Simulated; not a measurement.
# CeNd, a composed functional: a self-consistent calculation at fixed positions

Program: an electronic-structure code (development build), plane waves with its own PAW datasets. The cell is a known structure type with other elements put in, at an estimated volume. It was generated, and needn't be a real material.

## Input

Lengths are in Å, energies in eV and positions fractional. Keys for the starting density, mixing and convergence are left out.

```yaml
crystal:
  lattice:
    - [0.0, 3.163114, 3.163114]
    - [3.163114, 0.0, 3.163114]
    - [3.163114, 3.163114, 0.0]
  atoms:
    - { symbol: Ce, position: [0.0, 0.0, 0.0] }
    - { symbol: Nd, position: [0.5, 0.5, 0.5] }
kpoints:
  mp_grid: { grid: [5, 5, 5], shift: [0.0, 0.0, 0.0] }
magnetization:
  spin_polarized: false
scf:
  occupations: { method: fermi_dirac, width: 0.1214 }
  lower_state_search: "off"
hamiltonian:
  pseudopotentials: { kind: paw }
  xc: { exchange: rpw86, correlation: lyp }
basis:
  ecutwfc: 420
```

## Result

- Free energy: -14009.3753 eV per cell, -7004.6877 eV per atom (its zero depends on the PAW datasets)
- Energy extrapolated to zero smearing: -14008.9929 eV per cell
- Valence electrons: 26
- k-points at the start of the run: 10
- Spin: not polarised

Electrons near each atom are the smooth valence density's integral over a sphere (radii in Å: Ce 1.40, Nd 1.40). The spheres may overlap, only waves up to 11 Å⁻¹ are summed, and the values aren't ionic charges.

| Atom | Electrons |
|---|---|
| Ce 1 | 9.57 |
| Nd 2 | 11.77 |

Long-wave Fourier components of the smooth valence density, as its integral over the cell times exp(-iG·r), in electrons:

| h k l | d, Å | Re | Im |
|---|---|---|---|
| 0 0 1 | 3.652 | -2.04 | 0.00 |
| 0 1 0 | 3.652 | -2.04 | 0.00 |
| 1 0 0 | 3.652 | -2.04 | 0.00 |
| 1 1 1 | 3.652 | -2.04 | 0.00 |
| 0 1 1 | 3.163 | 11.9 | 0.00 |
| 1 0 1 | 3.163 | 11.9 | 0.00 |
| 1 1 0 | 3.163 | 11.9 | 0.00 |
| 0 1 -1 | 2.237 | 6.44 | 0.00 |
| 1 0 -1 | 2.237 | 6.44 | 0.00 |
| 1 1 2 | 2.237 | 6.44 | 0.00 |
| 1 2 1 | 2.237 | 6.44 | 0.00 |
| 1 -1 0 | 2.237 | 6.44 | 0.00 |
| 2 1 1 | 2.237 | 6.44 | 0.00 |
| 0 1 2 | 1.907 | -1.58 | 0.00 |

This state isn't known to be the ground state.
